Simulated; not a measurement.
# W2Cd2O8, PBE: a self-consistent calculation at fixed positions

Program: an electronic-structure code (development build), plane waves with its own PAW datasets. The cell matches entry 1001751 of the Crystallography Open Database, at 1.032 times its volume per atom.

## Input

Lengths are in Å, energies in eV and positions fractional. Keys for the starting density, mixing and convergence are left out.

```yaml
crystal:
  lattice:
    - [5.082208, 0.0, 0.0]
    - [0.0, 5.921713, 0.0]
    - [-0.135865, 0.0, 5.12346]
  atoms:
    - { symbol: W, position: [0.0, 0.17847, 0.25] }
    - { symbol: W, position: [0.0, 0.82153, 0.75] }
    - { symbol: Cd, position: [0.5, 0.3027, 0.75] }
    - { symbol: Cd, position: [0.5, 0.6973, 0.25] }
    - { symbol: O, position: [0.242, 0.372, 0.384] }
    - { symbol: O, position: [0.758, 0.372, 0.116] }
    - { symbol: O, position: [0.758, 0.628, 0.616] }
    - { symbol: O, position: [0.242, 0.628, 0.884] }
    - { symbol: O, position: [0.202, 0.096, 0.951] }
    - { symbol: O, position: [0.798, 0.096, 0.549] }
    - { symbol: O, position: [0.798, 0.904, 0.049] }
    - { symbol: O, position: [0.202, 0.904, 0.451] }
kpoints:
  mp_grid: { grid: [4, 3, 4], shift: [0.5, 0.0, 0.0] }
magnetization:
  spin_polarized: false
scf:
  occupations: { method: fermi_dirac }
  lower_state_search: "off"
hamiltonian:
  pseudopotentials: { kind: paw }
  xc: pbe
basis:
  ecutwfc: 420
```

## Result

- Free energy: -41820.7041 eV per cell, -3485.0587 eV per atom (its zero depends on the PAW datasets)
- Energy extrapolated to zero smearing: -41820.7041 eV per cell
- Valence electrons: 116
- k-points at the start of the run: 16
- Spin: not polarised

Electrons near each atom are the smooth valence density's integral over a sphere (radii in Å: W 1.40, Cd 1.40, O 0.95). The spheres may overlap, only waves up to 11 Å⁻¹ are summed, and the values aren't ionic charges.

| Atom | Electrons |
|---|---|
| W 1 | 13.45 |
| W 2 | 13.45 |
| Cd 3 | 18.63 |
| Cd 4 | 18.63 |
| O 5 | 5.74 |
| O 6 | 5.74 |
| O 7 | 5.74 |
| O 8 | 5.74 |
| O 9 | 5.75 |
| O 10 | 5.75 |
| O 11 | 5.75 |
| O 12 | 5.75 |

Long-wave Fourier components of the smooth valence density, as its integral over the cell times exp(-iG·r), in electrons:

| h k l | d, Å | Re | Im |
|---|---|---|---|
| 0 1 0 | 5.922 | 1.28 | 0.00 |
| 1 0 0 | 5.080 | -5.19 | 0.00 |
| 0 1 1 | 3.875 | 6.76 | 0.00 |
| 0 1 -1 | 3.875 | -6.76 | 0.00 |
| 1 1 0 | 3.856 | 21.9 | 0.00 |
| 1 -1 0 | 3.856 | 21.9 | 0.00 |
| 1 1 -1 | 3.111 | 39.1 | 0.00 |
| 1 -1 -1 | 3.111 | -39.1 | 0.00 |
| 1 1 1 | 3.051 | -37.8 | 0.00 |
| 1 -1 1 | 3.051 | 37.8 | 0.00 |
| 0 2 0 | 2.961 | -24.2 | 0.00 |
| 0 2 1 | 2.564 | -8.87 | 0.00 |
| 0 2 -1 | 2.564 | 8.87 | 0.00 |
| 0 0 2 | 2.562 | -20.9 | 0.00 |

This state isn't known to be the ground state.
